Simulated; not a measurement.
# Cs5SHgO2, PBE: a self-consistent calculation at fixed positions

Program: an electronic-structure code (development build), plane waves with its own PAW datasets. The cell is a known structure type with other elements put in, then strained and with its atoms displaced. It was generated, and needn't be a real material.

## Input

Lengths are in Å, energies in eV and positions fractional. Keys for the starting density, mixing and convergence are left out.

```yaml
crystal:
  lattice:
    - [5.884087, -0.000543, -0.078324]
    - [-0.000543, 5.992168, 0.055251]
    - [-0.13723, 0.096803, 10.262239]
  atoms:
    - { symbol: Cs, position: [0.985382, 0.992245, 0.49457] }
    - { symbol: S, position: [0.508557, 0.510707, 0.511982] }
    - { symbol: Cs, position: [0.003775, 0.499117, 0.257362] }
    - { symbol: Cs, position: [0.499922, 0.987419, 0.250779] }
    - { symbol: Cs, position: [0.001729, 0.49319, 0.738277] }
    - { symbol: Cs, position: [0.515091, 0.997397, 0.747734] }
    - { symbol: Hg, position: [0.986169, 0.991479, 0.99871] }
    - { symbol: O, position: [0.010036, 0.002536, 0.21894] }
    - { symbol: O, position: [0.994523, 0.001067, 0.784249] }
kpoints:
  mp_grid: { grid: [3, 3, 2], shift: [0.0, 0.0, 0.0] }
magnetization:
  spin_polarized: false
scf:
  occupations: { method: fermi_dirac, width: 0.0114 }
  lower_state_search: "off"
hamiltonian:
  pseudopotentials: { kind: paw }
  xc: pbe
basis:
  ecutwfc: 420
```

## Result

- Free energy: -44206.7858 eV per cell, -4911.8651 eV per atom (its zero depends on the PAW datasets)
- Energy extrapolated to zero smearing: -44206.7824 eV per cell
- Valence electrons: 83
- k-points at the start of the run: 10
- Spin: not polarised

Electrons near each atom are the smooth valence density's integral over a sphere (radii in Å: Cs 1.40, S 1.32, Hg 1.40, O 0.95). The spheres may overlap, only waves up to 11 Å⁻¹ are summed, and the values aren't ionic charges.

| Atom | Electrons |
|---|---|
| Cs 1 | 6.70 |
| S 2 | 5.12 |
| Cs 3 | 6.69 |
| Cs 4 | 6.70 |
| Cs 5 | 6.70 |
| Cs 6 | 6.70 |
| Hg 7 | 18.53 |
| O 8 | 5.49 |
| O 9 | 5.50 |

Long-wave Fourier components of the smooth valence density, as its integral over the cell times exp(-iG·r), in electrons:

| h k l | d, Å | Re | Im |
|---|---|---|---|
| 0 0 1 | 10.258 | 6.55 | 0.31 |
| 0 1 0 | 5.991 | 30.5 | 1.82 |
| 1 0 0 | 5.883 | 30.4 | 2.64 |
| 0 1 1 | 5.216 | 19.3 | -0.16 |
| 1 0 -1 | 5.163 | 18.7 | 1.10 |
| 0 1 -1 | 5.132 | 18.2 | 0.73 |
| 0 0 2 | 5.129 | -6.68 | -0.28 |
| 1 0 1 | 5.045 | 16.3 | 0.21 |
| 1 1 0 | 4.198 | 15.4 | 2.01 |
| 1 -1 0 | 4.197 | 15.7 | 2.10 |
| 0 1 2 | 3.933 | 5.69 | 2.68 |
| 1 -1 -1 | 3.929 | 9.89 | -0.03 |
| 1 0 -2 | 3.918 | 5.98 | 0.69 |
| 1 1 -1 | 3.893 | 10.1 | 1.64 |

This state isn't known to be the ground state.
